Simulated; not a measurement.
# Cd2Au2, r2SCAN: a self-consistent calculation at fixed positions

Program: an electronic-structure code (development build), plane waves with its own PAW datasets. The cell matches entry 1510072 of the Crystallography Open Database, at 1.044 times its volume per atom.

## Input

Lengths are in Å, energies in eV and positions fractional. Keys for the starting density, mixing and convergence are left out.

```yaml
crystal:
  lattice:
    - [4.83329909, 0.0, 0.0]
    - [0.0, 3.19954357, 0.0]
    - [0.0, 0.0, 4.93464164]
  atoms:
    - { symbol: Cd, position: [0.25, 0.0, 0.312] }
    - { symbol: Cd, position: [0.75, 0.0, 0.688] }
    - { symbol: Au, position: [0.25, 0.5, 0.812] }
    - { symbol: Au, position: [0.75, 0.5, 0.188] }
kpoints:
  mp_grid: { grid: [4, 6, 4], shift: [0.0, 0.5, 0.5] }
magnetization:
  spin_polarized: false
scf:
  occupations: { method: fermi_dirac }
  lower_state_search: "off"
hamiltonian:
  pseudopotentials: { kind: paw }
  xc: r2scan
basis:
  ecutwfc: 500
```

## Result

- Free energy: -42864.2578 eV per cell, -10716.0644 eV per atom (its zero depends on the PAW datasets)
- Energy extrapolated to zero smearing: -42864.2494 eV per cell
- Valence electrons: 78
- k-points at the start of the run: 18
- Spin: not polarised

Electrons near each atom are the smooth valence density's integral over a sphere (radii in Å: Cd 1.40, Au 1.40). The spheres may overlap, only waves up to 11 Å⁻¹ are summed, and the values aren't ionic charges.

| Atom | Electrons |
|---|---|
| Cd 1 | 18.74 |
| Cd 2 | 18.74 |
| Au 3 | 17.85 |
| Au 4 | 17.85 |

Long-wave Fourier components of the smooth valence density, as its integral over the cell times exp(-iG·r), in electrons:

| h k l | d, Å | Re | Im |
|---|---|---|---|
| 0 0 1 | 4.935 | -0.93 | 0.00 |
| 1 0 1 | 3.453 | -2.80 | 0.00 |
| 1 0 -1 | 3.453 | 2.80 | 0.00 |
| 0 1 0 | 3.200 | 3.25 | 0.00 |
| 0 1 1 | 2.685 | -17.4 | 0.00 |
| 0 1 -1 | 2.685 | -17.4 | 0.00 |
| 0 0 2 | 2.467 | -30.0 | 0.00 |
| 2 0 0 | 2.417 | -41.3 | 0.00 |
| 1 1 1 | 2.347 | -37.0 | 0.00 |
| 1 1 -1 | 2.347 | 37.0 | 0.00 |
| 1 -1 1 | 2.347 | -37.0 | 0.00 |
| 1 -1 -1 | 2.347 | 37.0 | 0.00 |
| 1 0 2 | 2.197 | 26.0 | 0.00 |
| 1 0 -2 | 2.197 | -26.0 | 0.00 |

This state isn't known to be the ground state.
